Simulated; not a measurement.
# Na2TeC2, PBE0 with spin-orbit coupling: a self-consistent calculation at fixed positions

Program: an electronic-structure code (development build), plane waves with its own PAW datasets. The cell is strained, with displaced atoms. It was generated, and needn't be a real material.

## Input

Lengths are in Å, energies in eV and positions fractional. Keys for the starting density, mixing and convergence are left out.

```yaml
crystal:
  lattice:
    - [-3.208327, 3.029425, 3.019023]
    - [3.00016, -2.998667, 2.780151]
    - [3.203336, 2.993677, -2.988272]
  atoms:
    - { symbol: Na, position: [0.753502, 0.25389, 0.502526] }
    - { symbol: Na, position: [0.243355, 0.744186, 0.495085] }
    - { symbol: Te, position: [0.505095, 0.498808, 0.999255] }
    - { symbol: C, position: [0.899646, 0.897301, 0.997245] }
    - { symbol: C, position: [0.104947, 0.10375, 0.001332] }
kpoints:
  mp_grid: { grid: [3, 3, 3], shift: [0, 0, 0] }
magnetization:
  noncollinear: true
  spin_orbit: true
scf:
  occupations: { method: fermi_dirac }
hamiltonian:
  pseudopotentials: { kind: paw_fr }
  xc: pbe0
basis:
  ecutwfc: 420
```

## Result

The hybrid ran on the mesh above. Its free energy and density were then corrected to a 4×5×4 mesh, by adding the change that a PBE run showed between the two meshes.

- Free energy: -10454.8358 eV per cell, -2090.9672 eV per atom (its zero depends on the PAW datasets)
- Valence electrons: 42
- k-points at the start of the run: 14
- Spin: spinor wavefunctions, with every site's spin moment under 0.01 μB

Electrons near each atom are the smooth valence density's integral over a sphere (radii in Å: Na 1.40, Te 1.40, C 1.06). The spheres may overlap, only waves up to 11 Å⁻¹ are summed, and the values aren't ionic charges.

| Atom | Electrons |
|---|---|
| Na 1 | 8.15 |
| Na 2 | 8.15 |
| Te 3 | 14.14 |
| C 4 | 4.41 |
| C 5 | 4.41 |

Long-wave Fourier components of the smooth valence density, as its integral over the cell times exp(-iG·r), in electrons:

| h k l | d, Å | Re | Im |
|---|---|---|---|
| 1 0 -1 | 4.383 | -7.19 | 0.35 |
| 1 -1 0 | 4.320 | 3.54 | -0.61 |
| 0 0 1 | 4.315 | 3.54 | -0.03 |
| 1 0 0 | 4.195 | -6.46 | 0.31 |
| 0 1 -1 | 4.152 | -6.76 | -0.07 |
| 0 1 0 | 4.090 | -7.30 | -0.11 |
| 1 -1 -1 | 3.096 | 27.7 | -0.54 |
| 1 -1 1 | 3.011 | 27.2 | -0.20 |
| 1 1 -1 | 2.894 | -2.33 | -0.42 |
| 2 -1 -1 | 2.554 | -4.63 | 0.51 |
| 1 0 -2 | 2.542 | -4.91 | 0.25 |
| 2 -1 0 | 2.492 | -5.10 | 0.47 |
| 0 1 -2 | 2.472 | -4.44 | -0.02 |
| 2 0 -1 | 2.469 | 21.2 | -0.43 |

This state isn't known to be the ground state.
